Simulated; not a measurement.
# O6Ba2SbBi, BLYP with spin-orbit coupling: a self-consistent calculation at fixed positions

Program: an electronic-structure code (development build), plane waves with its own PAW datasets. The cell is strained, with displaced atoms. It was generated, and needn't be a real material.

## Input

Lengths are in Å, energies in eV and positions fractional. Keys for the starting density, mixing and convergence are left out.

```yaml
crystal:
  lattice:
    - [6.111837, 0.002256, -0.00981]
    - [3.041419, 5.305926, -0.0001]
    - [3.032084, 1.767542, 5.019043]
  atoms:
    - { symbol: O, position: [0.249886, 0.302182, 0.718774] }
    - { symbol: O, position: [0.711672, 0.231797, 0.298607] }
    - { symbol: O, position: [0.275425, 0.72508, 0.232207] }
    - { symbol: O, position: [0.765941, 0.676796, 0.294703] }
    - { symbol: O, position: [0.288993, 0.742684, 0.697327] }
    - { symbol: O, position: [0.703879, 0.293995, 0.76233] }
    - { symbol: Ba, position: [0.248642, 0.284492, 0.246698] }
    - { symbol: Ba, position: [0.723547, 0.722369, 0.732575] }
    - { symbol: Sb, position: [0.549123, 0.509275, 0.470488] }
    - { symbol: Bi, position: [0.007355, 0.972712, 0.0066] }
kpoints:
  mp_grid: { grid: [4, 4, 4], shift: [0.5, 0.0, 0.5] }
magnetization:
  noncollinear: true
  spin_orbit: true
scf:
  occupations: { method: fermi_dirac, width: 0.0135 }
hamiltonian:
  pseudopotentials: { kind: paw_fr }
  xc: blyp
basis:
  ecutwfc: 420
```

## Result

- Free energy: -34335.8470 eV per cell, -3433.5847 eV per atom (its zero depends on the PAW datasets)
- Energy extrapolated to zero smearing: -34335.8470 eV per cell
- Valence electrons: 86
- k-points at the start of the run: 32
- Spin: spinor wavefunctions, with every site's spin moment under 0.01 μB

Electrons near each atom are the smooth valence density's integral over a sphere (radii in Å: O 0.95, Ba 1.40, Sb 1.40, Bi 1.40). The spheres may overlap, only waves up to 11 Å⁻¹ are summed, and the values aren't ionic charges.

| Atom | Electrons |
|---|---|
| O 1 | 5.58 |
| O 2 | 5.68 |
| O 3 | 5.67 |
| O 4 | 5.98 |
| O 5 | 5.70 |
| O 6 | 5.73 |
| Ba 7 | 7.36 |
| Ba 8 | 7.40 |
| Sb 9 | 14.32 |
| Bi 10 | 12.75 |

Long-wave Fourier components of the smooth valence density, as the integral over the cell of the density times exp(-iG·r), in electrons:

| h k l | d, Å | Re | Im |
|---|---|---|---|
| 0 0 1 | 5.022 | -5.83 | -2.39 |
| 1 0 0 | 5.008 | -5.44 | 2.65 |
| 0 1 0 | 5.003 | -9.29 | 2.43 |
| 1 1 1 | 4.985 | 3.13 | 3.49 |
| 1 1 0 | 4.338 | 20.7 | -2.62 |
| 0 1 1 | 4.338 | 20.8 | 1.09 |
| 1 0 1 | 4.325 | 20.5 | -5.67 |
| 1 0 -1 | 3.078 | 14.9 | -3.46 |
| 0 1 -1 | 3.071 | 15.6 | -0.62 |
| 1 -1 0 | 3.064 | 14.4 | -4.43 |
| 1 1 2 | 3.062 | 14.8 | -0.18 |
| 1 2 1 | 3.058 | 14.1 | -1.63 |
| 2 1 1 | 3.056 | 12.8 | -1.69 |
| 1 1 -1 | 2.623 | -0.33 | 5.17 |

This state isn't known to be the ground state.
